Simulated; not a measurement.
# K2Gd2S4, PBEsol +U: a self-consistent calculation at fixed positions

Program: an electronic-structure code (development build), plane waves with its own PAW datasets. The cell is a slab in vacuum. It was generated, and needn't be a real material.

## Input

Lengths are in Å, energies in eV and positions fractional. Keys for the starting density, mixing and convergence are left out.

```yaml
crystal:
  lattice:
    - [7.767098, 0.0, 0.0]
    - [-1.116466, -3.902992, 0.0]
    - [0.0, 0.0, 23.12431244]
  atoms:
    - { symbol: K, position: [0.997648, 0.05898, 0.3675785] }
    - { symbol: K, position: [0.937068, 0.494104, 0.52870454] }
    - { symbol: Gd, position: [0.442809, 0.770371, 0.44753438], spin: 7.0 }
    - { symbol: Gd, position: [0.388719, 0.201862, 0.60147385], spin: 7.0 }
    - { symbol: S, position: [0.702712, 0.383187, 0.41206662] }
    - { symbol: S, position: [0.63128, 0.851085, 0.55761021] }
    - { symbol: S, position: [0.224107, 0.153939, 0.48635503] }
    - { symbol: S, position: [0.17161, 0.600094, 0.6324215] }
kpoints:
  mp_grid: { grid: [3, 5, 1], shift: [0.0, 0.0, 0.0] }
magnetization:
  spin_polarized: true
scf:
  occupations: { method: fermi_dirac }
  lower_state_search: "off"
hamiltonian:
  pseudopotentials: { kind: paw }
  xc: pbesol
  hubbard: { projectors: atomic, sites: [{ species: Gd, l: f, u_eff: 3.26 }] }
efield:
  axis: 3
  dipole_correction: true
basis:
  ecutwfc: 420
```

## Result

- Free energy: -25038.4354 eV per cell, -3129.8044 eV per atom (its zero depends on the PAW datasets)
- Energy extrapolated to zero smearing: -25038.4172 eV per cell
- Valence electrons: 78
- k-points at the start of the run: 8
- Spin: collinear
- Total spin moment of the cell: about 14.0 μB

Electrons near each atom are the smooth valence density's integral over a sphere (radii in Å: K 1.40, Gd 1.40, S 1.32). The spheres may overlap, only waves up to 11 Å⁻¹ are summed, and the values aren't ionic charges. The spin moments are the program's own, from other spheres that don't overlap.

| Atom | Electrons | Spin moment, μB |
|---|---|---|
| K 1 | 7.82 | 0.00 |
| K 2 | 7.88 | 0.00 |
| Gd 3 | 15.58 | 6.98 |
| Gd 4 | 15.60 | 6.95 |
| S 5 | 5.21 | -0.04 |
| S 6 | 5.25 | -0.06 |
| S 7 | 5.33 | -0.04 |
| S 8 | 5.27 | -0.06 |

Long-wave Fourier components of the smooth valence density, as its integral over the cell times exp(-iG·r), in electrons:

| h k l | d, Å | Re | Im |
|---|---|---|---|
| 0 0 1 | 23.124 | -66.4 | 2.83 |
| 0 0 2 | 11.562 | 37.8 | -3.84 |
| 0 0 3 | 7.708 | -7.04 | 2.22 |
| 1 0 0 | 7.468 | -13.8 | -13.5 |
| 1 0 1 | 7.106 | 21.9 | 5.40 |
| 1 0 -1 | 7.106 | 5.12 | 15.9 |
| 1 0 2 | 6.273 | -22.6 | 2.00 |
| 1 0 -2 | 6.273 | -0.58 | -9.85 |
| 0 0 4 | 5.781 | -12.9 | 1.54 |
| 1 0 3 | 5.363 | 12.4 | -2.99 |
| 1 0 -3 | 5.363 | 0.21 | -2.12 |
| 0 0 5 | 4.625 | 17.6 | -6.07 |
| 1 0 4 | 4.571 | 6.05 | -3.56 |
| 1 0 -4 | 4.571 | -1.04 | 14.5 |

This state isn't known to be the ground state.
